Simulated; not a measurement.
# F6BrCrCs2, a composed functional: a self-consistent calculation at fixed positions

Program: an electronic-structure code (development build), plane waves with its own PAW datasets. The cell is a known structure type with other elements put in, at an estimated volume. It was generated, and needn't be a real material.

## Input

Lengths are in Å, energies in eV and positions fractional. Keys for the starting density, mixing and convergence are left out.

```yaml
crystal:
  lattice:
    - [0.0, 4.46202755, 4.46202755]
    - [4.46202755, 0.0, 4.46202755]
    - [4.46202755, 4.46202755, 0.0]
  atoms:
    - { symbol: F, position: [0.785, 0.215, 0.215] }
    - { symbol: F, position: [0.215, 0.785, 0.215] }
    - { symbol: F, position: [0.215, 0.785, 0.785] }
    - { symbol: F, position: [0.785, 0.215, 0.785] }
    - { symbol: F, position: [0.215, 0.215, 0.785] }
    - { symbol: F, position: [0.785, 0.785, 0.215] }
    - { symbol: Br, position: [0.5, 0.5, 0.5] }
    - { symbol: Cr, position: [0.0, 0.0, 0.0] }
    - { symbol: Cs, position: [0.25, 0.25, 0.25] }
    - { symbol: Cs, position: [0.75, 0.75, 0.75] }
kpoints:
  mp_grid: { grid: [4, 4, 4], shift: [0.0, 0.0, 0.0] }
magnetization:
  spin_polarized: false
scf:
  occupations: { method: fermi_dirac }
  lower_state_search: "off"
hamiltonian:
  pseudopotentials: { kind: paw }
  xc: { exchange: { b88: 0.36, rpbe: 0.64 }, correlation: pbe }
basis:
  ecutwfc: 420
```

## Result

- Free energy: -22410.1934 eV per cell, -2241.0193 eV per atom (its zero depends on the PAW datasets)
- Energy extrapolated to zero smearing: -22409.9776 eV per cell
- Valence electrons: 81
- k-points at the start of the run: 8
- Spin: not polarised

Electrons near each atom are the smooth valence density's integral over a sphere (radii in Å: F 0.96, Br 1.40, Cr 1.40, Cs 1.40). The spheres may overlap, only waves up to 11 Å⁻¹ are summed, and the values aren't ionic charges.

| Atom | Electrons |
|---|---|
| F 1 | 6.68 |
| F 2 | 6.68 |
| F 3 | 6.68 |
| F 4 | 6.68 |
| F 5 | 6.68 |
| F 6 | 6.68 |
| Br 7 | 5.93 |
| Cr 8 | 14.21 |
| Cs 9 | 6.72 |
| Cs 10 | 6.72 |

Long-wave Fourier components of the smooth valence density, as its integral over the cell times exp(-iG·r), in electrons:

| h k l | d, Å | Re | Im |
|---|---|---|---|
| 0 0 1 | 5.152 | 15.0 | 0.00 |
| 0 1 0 | 5.152 | 15.0 | 0.00 |
| 1 0 0 | 5.152 | 15.0 | 0.00 |
| 1 1 1 | 5.152 | 15.0 | 0.00 |
| 0 1 1 | 4.462 | 19.1 | 0.00 |
| 1 0 1 | 4.462 | 19.1 | 0.00 |
| 1 1 0 | 4.462 | 19.1 | 0.00 |
| 0 1 -1 | 3.155 | 10.1 | 0.00 |
| 1 0 -1 | 3.155 | 10.1 | 0.00 |
| 1 1 2 | 3.155 | 10.1 | 0.00 |
| 1 2 1 | 3.155 | 10.1 | 0.00 |
| 1 -1 0 | 3.155 | 10.1 | 0.00 |
| 2 1 1 | 3.155 | 10.1 | 0.00 |
| 0 1 2 | 2.691 | 4.42 | 0.00 |

This state isn't known to be the ground state.
